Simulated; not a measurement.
# Pr2Au2K2O6, PBE: a self-consistent calculation at fixed positions

Program: an electronic-structure code (development build), plane waves with its own PAW datasets. The cell is a known structure type with other elements put in, at an estimated volume. It was generated, and needn't be a real material.

## Input

Lengths are in Å, energies in eV and positions fractional. Keys for the starting density, mixing and convergence are left out.

```yaml
crystal:
  lattice:
    - [0.0, 3.993565, 0.0]
    - [6.69126, -1.996783, 0.0]
    - [1.948982, 0.0, -7.194301]
  atoms:
    - { symbol: Pr, position: [0.65052, 0.30104, 0.91897] }
    - { symbol: Pr, position: [0.34948, 0.69896, 0.08103] }
    - { symbol: Au, position: [0.00665, 0.0133, 0.22254] }
    - { symbol: Au, position: [0.99335, 0.9867, 0.77746] }
    - { symbol: K, position: [0.35751, 0.71502, 0.56441] }
    - { symbol: K, position: [0.64249, 0.28498, 0.43559] }
    - { symbol: O, position: [0.8322, 0.6644, 0.867] }
    - { symbol: O, position: [0.1678, 0.3356, 0.133] }
    - { symbol: O, position: [0.4938, 0.9876, 0.8011] }
    - { symbol: O, position: [0.5062, 0.0124, 0.1989] }
    - { symbol: O, position: [0.1515, 0.303, 0.7199] }
    - { symbol: O, position: [0.8485, 0.697, 0.2801] }
kpoints:
  mp_grid: { grid: [5, 3, 3], shift: [0.5, 0.0, 0.5] }
magnetization:
  spin_polarized: false
scf:
  occupations: { method: cold, width: 0.2094 }
  lower_state_search: "off"
hamiltonian:
  pseudopotentials: { kind: paw }
  xc: pbe
basis:
  ecutwfc: 420
```

## Result

- Free energy: -46651.6324 eV per cell, -3887.6360 eV per atom (its zero depends on the PAW datasets)
- Energy extrapolated to zero smearing: -46651.4892 eV per cell
- Valence electrons: 118
- k-points at the start of the run: 23
- Spin: not polarised

Electrons near each atom are the smooth valence density's integral over a sphere (radii in Å: Pr 1.40, Au 1.40, K 1.40, O 0.95). The spheres may overlap, only waves up to 11 Å⁻¹ are summed, and the values aren't ionic charges.

| Atom | Electrons |
|---|---|
| Pr 1 | 10.45 |
| Pr 2 | 10.45 |
| Au 3 | 18.28 |
| Au 4 | 18.28 |
| K 5 | 7.88 |
| K 6 | 7.88 |
| O 7 | 5.63 |
| O 8 | 5.63 |
| O 9 | 5.75 |
| O 10 | 5.75 |
| O 11 | 5.63 |
| O 12 | 5.63 |

Long-wave Fourier components of the smooth valence density, as its integral over the cell times exp(-iG·r), in electrons:

| h k l | d, Å | Re | Im |
|---|---|---|---|
| 0 0 1 | 7.194 | 19.7 | 0.00 |
| 0 1 0 | 6.458 | 25.5 | 0.00 |
| 0 1 1 | 5.587 | 6.67 | 0.00 |
| 0 1 -1 | 4.282 | 0.82 | 0.00 |
| 1 0 0 | 3.815 | 12.2 | 0.00 |
| 1 -1 0 | 3.815 | 12.2 | 0.00 |
| 0 0 2 | 3.597 | -27.7 | 0.00 |
| 0 1 2 | 3.564 | -26.8 | 0.00 |
| 1 -1 -1 | 3.484 | 2.18 | 0.00 |
| 1 0 1 | 3.484 | 2.18 | 0.00 |
| 0 2 1 | 3.284 | -1.17 | 0.00 |
| 1 0 -1 | 3.268 | 3.95 | 0.00 |
| 1 -1 1 | 3.268 | 3.95 | 0.00 |
| 0 2 0 | 3.229 | 2.10 | 0.00 |

This state isn't known to be the ground state.
